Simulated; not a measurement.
# O3PbTi, CAM-B3LYP: a self-consistent calculation at fixed positions

Program: an electronic-structure code (development build), plane waves with its own PAW datasets. The cell is strained, with displaced atoms. It was generated, and needn't be a real material.

## Input

Lengths are in Å, energies in eV and positions fractional. Keys for the starting density, mixing and convergence are left out.

```yaml
crystal:
  lattice:
    - [3.91822434, 0.01752588, -0.00580859]
    - [0.01752588, 3.87875136, 0.00413331]
    - [-0.00615214, 0.00437777, 4.11891984]
  atoms:
    - { symbol: O, position: [0.49034065, 0.00611281, 0.59830037], spin: 0.0 }
    - { symbol: O, position: [0.01276081, 0.49736049, 0.60882384], spin: 0.0 }
    - { symbol: O, position: [0.50617825, 0.50691461, 0.14571717], spin: 0.0 }
    - { symbol: Pb, position: [0.99602165, 0.00936931, 0.99831105], spin: 0.0 }
    - { symbol: Ti, position: [0.48374466, 0.49741366, 0.52091281], spin: 1.0 }
kpoints:
  mp_grid: { grid: [3, 3, 3], shift: [0, 0, 0] }
magnetization:
  spin_polarized: true
scf:
  occupations: { method: fermi_dirac }
hamiltonian:
  pseudopotentials: { kind: paw }
  xc: cam_b3lyp
basis:
  ecutwfc: 420
```

## Result

The hybrid ran on the mesh above. Its free energy and density were then corrected to a 5×5×5 mesh, by adding the change that a BLYP run showed between the two meshes.

- Free energy: -16156.6387 eV per cell, -3231.3277 eV per atom (its zero depends on the PAW datasets)
- Valence electrons: 44
- k-points at the start of the run: 14
- Spin: collinear, with every site's spin moment under 0.01 μB

Electrons near each atom are the smooth valence density's integral over a sphere (radii in Å: O 0.95, Pb 1.40, Ti 1.40). The spheres may overlap, only waves up to 11 Å⁻¹ are summed, and the values aren't ionic charges.

| Atom | Electrons |
|---|---|
| O 1 | 5.79 |
| O 2 | 5.78 |
| O 3 | 5.97 |
| Pb 4 | 11.80 |
| Ti 5 | 12.97 |

Long-wave Fourier components of the smooth valence density, as the integral over the cell of the density times exp(-iG·r), in electrons:

| h k l | d, Å | Re | Im |
|---|---|---|---|
| 0 0 1 | 4.119 | -4.32 | 3.42 |
| 1 0 0 | 3.918 | -4.30 | -1.18 |
| 0 1 0 | 3.879 | -4.34 | -0.74 |
| 1 0 -1 | 2.843 | 10.7 | -1.39 |
| 1 0 1 | 2.835 | 11.9 | 4.32 |
| 0 1 1 | 2.827 | 11.3 | 2.40 |
| 0 1 -1 | 2.821 | 10.6 | -2.37 |
| 1 1 0 | 2.769 | 9.14 | 0.42 |
| 1 -1 0 | 2.744 | 9.11 | 1.16 |
| 1 1 -1 | 2.299 | 8.30 | 5.44 |
| 1 1 1 | 2.297 | 7.41 | -7.73 |
| 1 -1 -1 | 2.288 | 7.83 | 6.54 |
| 1 -1 1 | 2.280 | 7.64 | -6.52 |
| 0 0 2 | 2.059 | 10.1 | -10.5 |

This state isn't known to be the ground state. A hybrid can settle in a wrong state on a partly filled d or f shell, so these values are doubtful.
